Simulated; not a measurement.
# Ba2S6, r2SCAN: a self-consistent calculation at fixed positions

Program: an electronic-structure code (development build), plane waves with its own PAW datasets. The cell is a known structure type with other elements put in, then strained and with its atoms displaced. It was generated, and needn't be a real material.

## Input

Lengths are in Å, energies in eV and positions fractional. Keys for the starting density, mixing and convergence are left out.

```yaml
crystal:
  lattice:
    - [7.085924, 0.18967, 0.059007]
    - [0.18967, 7.143677, 0.073673]
    - [0.034443, 0.043003, 4.159303]
  atoms:
    - { symbol: Ba, position: [0.989834, 0.993198, 0.046209] }
    - { symbol: Ba, position: [0.509576, 0.506781, 0.022728] }
    - { symbol: S, position: [0.199548, 0.688907, 0.485025] }
    - { symbol: S, position: [0.680721, 0.832186, 0.54877] }
    - { symbol: S, position: [0.798998, 0.305977, 0.502016] }
    - { symbol: S, position: [0.317482, 0.1904, 0.510705] }
    - { symbol: S, position: [0.030493, 0.482277, 0.258591] }
    - { symbol: S, position: [0.484718, 0.99099, 0.832243] }
kpoints:
  mp_grid: { grid: [3, 3, 4], shift: [0.5, 0.0, 0.0] }
magnetization:
  spin_polarized: false
scf:
  occupations: { method: gaussian, width: 0.0353 }
  lower_state_search: "off"
hamiltonian:
  pseudopotentials: { kind: paw }
  xc: r2scan
basis:
  ecutwfc: 500
```

## Result

- Free energy: -17373.1417 eV per cell, -2171.6427 eV per atom (its zero depends on the PAW datasets)
- Energy extrapolated to zero smearing: -17373.1417 eV per cell
- Valence electrons: 56
- k-points at the start of the run: 19
- Spin: not polarised

Electrons near each atom are the smooth valence density's integral over a sphere (radii in Å: Ba 1.40, S 1.32). The spheres may overlap, only waves up to 11 Å⁻¹ are summed, and the values aren't ionic charges.

| Atom | Electrons |
|---|---|
| Ba 1 | 7.32 |
| Ba 2 | 7.33 |
| S 3 | 5.30 |
| S 4 | 5.38 |
| S 5 | 5.22 |
| S 6 | 5.24 |
| S 7 | 5.20 |
| S 8 | 5.34 |

Long-wave Fourier components of the smooth valence density, as its integral over the cell times exp(-iG·r), in electrons:

| h k l | d, Å | Re | Im |
|---|---|---|---|
| 0 1 0 | 7.135 | 0.77 | -0.02 |
| 1 0 0 | 7.078 | -1.23 | -0.50 |
| 1 1 0 | 5.164 | 2.11 | 0.44 |
| 1 -1 0 | 4.897 | 0.96 | 1.66 |
| 0 0 1 | 4.158 | -3.35 | -1.66 |
| 0 1 1 | 3.624 | 0.42 | 6.97 |
| 1 0 1 | 3.610 | -2.56 | -6.66 |
| 0 2 0 | 3.567 | 6.07 | 1.50 |
| 0 1 -1 | 3.562 | 2.01 | -5.04 |
| 1 0 -1 | 3.561 | 0.06 | 7.62 |
| 2 0 0 | 3.539 | 5.07 | -0.64 |
| 1 1 1 | 3.281 | 8.23 | -3.31 |
| 1 2 0 | 3.256 | -7.68 | 0.85 |
| 2 1 0 | 3.239 | 7.28 | 2.75 |

This state isn't known to be the ground state.
